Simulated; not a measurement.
# Co2O4, PBE: a self-consistent calculation at fixed positions

Program: an electronic-structure code (development build), plane waves with its own PAW datasets. The cell is a known structure type with other elements put in, at an estimated volume. It was generated, and needn't be a real material.

## Input

Lengths are in Å, energies in eV and positions fractional. Keys for the starting density, mixing and convergence are left out.

```yaml
crystal:
  lattice:
    - [4.5799603, 0.0, 0.0]
    - [0.0, 4.5799603, 0.0]
    - [0.0, 0.0, 3.01064458]
  atoms:
    - { symbol: Co, position: [0.0, 0.0, 0.0], spin: 3.0 }
    - { symbol: Co, position: [0.5, 0.5, 0.5], spin: 3.0 }
    - { symbol: O, position: [0.304, 0.304, 0.0] }
    - { symbol: O, position: [0.696, 0.696, 0.0] }
    - { symbol: O, position: [0.804, 0.196, 0.5] }
    - { symbol: O, position: [0.196, 0.804, 0.5] }
kpoints:
  mp_grid: { grid: [4, 4, 6], shift: [0.5, 0.5, 0.5] }
magnetization:
  spin_polarized: true
scf:
  occupations: { method: fermi_dirac, width: 0.0463 }
hamiltonian:
  pseudopotentials: { kind: paw }
  xc: pbe
basis:
  ecutwfc: 420
```

## Result

- Free energy: -12516.6936 eV per cell, -2086.1156 eV per atom (its zero depends on the PAW datasets)
- Energy extrapolated to zero smearing: -12516.6826 eV per cell
- Valence electrons: 58
- k-points at the start of the run: 9
- Spin: collinear
- Total spin moment of the cell: about 2.8 μB

Electrons near each atom are the smooth valence density's integral over a sphere (radii in Å: Co 1.39, O 0.95). The spheres may overlap, only waves up to 11 Å⁻¹ are summed, and the values aren't ionic charges. The spin moments are the program's own, from other spheres that don't overlap.

| Atom | Electrons | Spin moment, μB |
|---|---|---|
| Co 1 | 17.18 | 0.91 |
| Co 2 | 17.18 | 0.91 |
| O 3 | 5.51 | 0.20 |
| O 4 | 5.51 | 0.20 |
| O 5 | 5.51 | 0.20 |
| O 6 | 5.51 | 0.20 |

Long-wave Fourier components of the smooth valence density, as the integral over the cell of the density times exp(-iG·r), in electrons:

| h k l | d, Å | Re | Im |
|---|---|---|---|
| 1 1 0 | 3.239 | 27.5 | 0.00 |
| 1 -1 0 | 3.239 | 27.5 | 0.00 |
| 0 1 1 | 2.516 | 17.3 | 0.00 |
| 0 1 -1 | 2.516 | 17.3 | 0.00 |
| 1 0 1 | 2.516 | 17.3 | 0.00 |
| 1 0 -1 | 2.516 | 17.3 | 0.00 |
| 0 2 0 | 2.290 | 10.4 | 0.00 |
| 2 0 0 | 2.290 | 10.4 | 0.00 |
| 1 1 1 | 2.205 | -11.9 | 0.00 |
| 1 1 -1 | 2.205 | -11.9 | 0.00 |
| 1 -1 1 | 2.205 | 11.9 | 0.00 |
| 1 -1 -1 | 2.205 | 11.9 | 0.00 |
| 1 2 0 | 2.048 | 7.27 | 0.00 |
| 1 -2 0 | 2.048 | -7.27 | 0.00 |

This state isn't known to be the ground state.
